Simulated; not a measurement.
# DyB2Ni3, PBE: a self-consistent calculation at fixed positions

Program: an electronic-structure code (development build), plane waves with its own PAW datasets. The cell is a known structure type with other elements put in, at an estimated volume. It was generated, and needn't be a real material.

## Input

Lengths are in Å, energies in eV and positions fractional. Keys for the starting density, mixing and convergence are left out.

```yaml
crystal:
  lattice:
    - [5.01676319, 0.0, 0.0]
    - [-2.50838209, 4.34464916, 0.0]
    - [0.0, 0.0, 3.00527409]
  atoms:
    - { symbol: Dy, position: [0.0, 0.0, 0.0], spin: 5.0 }
    - { symbol: B, position: [0.3333, 0.6667, 0.0], spin: 0.0 }
    - { symbol: B, position: [0.6666, 0.3333, 0.0], spin: 0.0 }
    - { symbol: Ni, position: [0.5, 0.0, 0.5], spin: -2.0 }
    - { symbol: Ni, position: [0.5, 0.5, 0.5], spin: 2.0 }
    - { symbol: Ni, position: [0.0, 0.5, 0.5], spin: -2.0 }
kpoints:
  mp_grid: { grid: [4, 4, 6], shift: [0.0, 0.0, 0.5] }
magnetization:
  spin_polarized: true
scf:
  occupations: { method: fermi_dirac, width: 0.0492 }
hamiltonian:
  pseudopotentials: { kind: paw }
  xc: pbe
basis:
  ecutwfc: 420
```

## Result

- Free energy: -28438.7884 eV per cell, -4739.7981 eV per atom (its zero depends on the PAW datasets)
- Energy extrapolated to zero smearing: -28438.7446 eV per cell
- Valence electrons: 80
- k-points at the start of the run: 48 (the crystal's symmetry wasn't imposed)
- Spin: collinear
- Total spin moment of the cell: about 4.8 μB

Electrons near each atom are the smooth valence density's integral over a sphere (radii in Å: Dy 1.40, B 1.15, Ni 1.38). The spheres may overlap, only waves up to 11 Å⁻¹ are summed, and the values aren't ionic charges. The spin moments are the program's own, from other spheres that don't overlap.

| Atom | Electrons | Spin moment, μB |
|---|---|---|
| Dy 1 | 17.92 | 4.70 |
| B 2 | 2.96 | -0.01 |
| B 3 | 2.96 | -0.01 |
| Ni 4 | 18.34 | 0.02 |
| Ni 5 | 18.34 | 0.02 |
| Ni 6 | 18.34 | 0.03 |

Long-wave Fourier components of the smooth valence density, as its integral over the cell times exp(-iG·r), in electrons:

| h k l | d, Å | Re | Im |
|---|---|---|---|
| 0 1 0 | 4.345 | -2.09 | 0.00 |
| 1 -1 0 | 4.345 | -2.09 | 0.00 |
| 1 0 0 | 4.345 | -2.10 | 0.00 |
| 0 0 1 | 3.005 | -25.5 | 0.00 |
| 1 -2 0 | 2.508 | 0.39 | 0.00 |
| 1 1 0 | 2.508 | 0.39 | 0.00 |
| 2 -1 0 | 2.508 | 0.39 | 0.00 |
| 0 1 1 | 2.472 | 22.0 | 0.00 |
| 0 1 -1 | 2.472 | 22.0 | 0.00 |
| 1 -1 1 | 2.472 | 22.0 | 0.00 |
| 1 -1 -1 | 2.472 | 22.0 | 0.00 |
| 1 0 1 | 2.472 | 22.0 | 0.00 |
| 1 0 -1 | 2.472 | 22.0 | 0.00 |
| 0 2 0 | 2.172 | 42.2 | 0.00 |

This state isn't known to be the ground state. An open f shell has many self-consistent states, and a run often ends in a higher one.
